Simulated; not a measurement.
# CoN3Ca2, a composed functional: a self-consistent calculation at fixed positions

Program: an electronic-structure code (development build), plane waves with its own PAW datasets. The cell is a known structure type with other elements put in, then strained and with its atoms displaced. It was generated, and needn't be a real material.

## Input

Lengths are in Å, energies in eV and positions fractional. Keys for the starting density, mixing and convergence are left out.

```yaml
crystal:
  lattice:
    - [2.380701, 2.242449, -0.007528]
    - [2.393582, -2.256108, 0.015753]
    - [1.498169, 0.050489, -10.548321]
  atoms:
    - { symbol: Co, position: [0.696765, 0.656097, 0.500184], spin: 3.0 }
    - { symbol: "N", position: [0.192903, 0.30768, 0.501477] }
    - { symbol: "N", position: [0.831452, 0.826549, 0.338743] }
    - { symbol: Ca, position: [0.403255, 0.262064, 0.278529] }
    - { symbol: Ca, position: [0.156725, 0.127814, 0.717727] }
    - { symbol: "N", position: [0.697531, 0.727851, 0.64962] }
kpoints:
  mp_grid: { grid: [6, 6, 2], shift: [0, 0, 0] }
magnetization:
  spin_polarized: true
scf:
  occupations: { method: fermi_dirac }
hamiltonian:
  pseudopotentials: { kind: paw }
  xc:
    exchange: hjs_pbesol
    correlation: pbesol
    exx: { coeff: 0.268, omega: 0.211 }
basis:
  ecutwfc: 420
```

## Result

- Free energy: -9843.6719 eV per cell, -1640.6120 eV per atom (its zero depends on the PAW datasets)
- Energy extrapolated to zero smearing: -9843.6598 eV per cell
- Valence electrons: 52
- k-points at the start of the run: 40
- Spin: collinear
- Total spin moment of the cell: about 1.9 μB

Electrons near each atom are the smooth valence density's integral over a sphere (radii in Å: Co 1.39, N 1.02, Ca 1.40). The spheres may overlap, only waves up to 11 Å⁻¹ are summed, and the values aren't ionic charges. The spin moments are the program's own, from other spheres that don't overlap.

| Atom | Electrons | Spin moment, μB |
|---|---|---|
| Co 1 | 17.97 | 1.91 |
| N 2 | 4.63 | -0.65 |
| N 3 | 4.92 | 0.01 |
| Ca 4 | 8.84 | 0.02 |
| Ca 5 | 8.77 | 0.03 |
| N 6 | 5.06 | 0.07 |

Long-wave Fourier components of the smooth valence density, as its integral over the cell times exp(-iG·r), in electrons:

| h k l | d, Å | Re | Im |
|---|---|---|---|
| 0 0 1 | 10.550 | -30.5 | -0.21 |
| 0 0 2 | 5.275 | 1.31 | -0.69 |
| 0 0 3 | 3.517 | -2.11 | 1.31 |
| 0 1 0 | 3.271 | -3.51 | 3.96 |
| 1 0 0 | 3.247 | -3.95 | 7.13 |
| 0 1 1 | 3.205 | 5.21 | -6.52 |
| 1 0 1 | 3.198 | 4.35 | -5.34 |
| 0 1 -1 | 3.049 | 8.57 | -11.4 |
| 1 0 -1 | 3.018 | 1.53 | -15.8 |
| 1 0 2 | 2.902 | -2.18 | 12.9 |
| 0 1 2 | 2.897 | -10.8 | 13.6 |
| 0 1 -2 | 2.676 | -11.8 | 12.6 |
| 1 0 -2 | 2.647 | -1.52 | 12.9 |
| 0 0 4 | 2.638 | 17.5 | -0.47 |

This state isn't known to be the ground state.
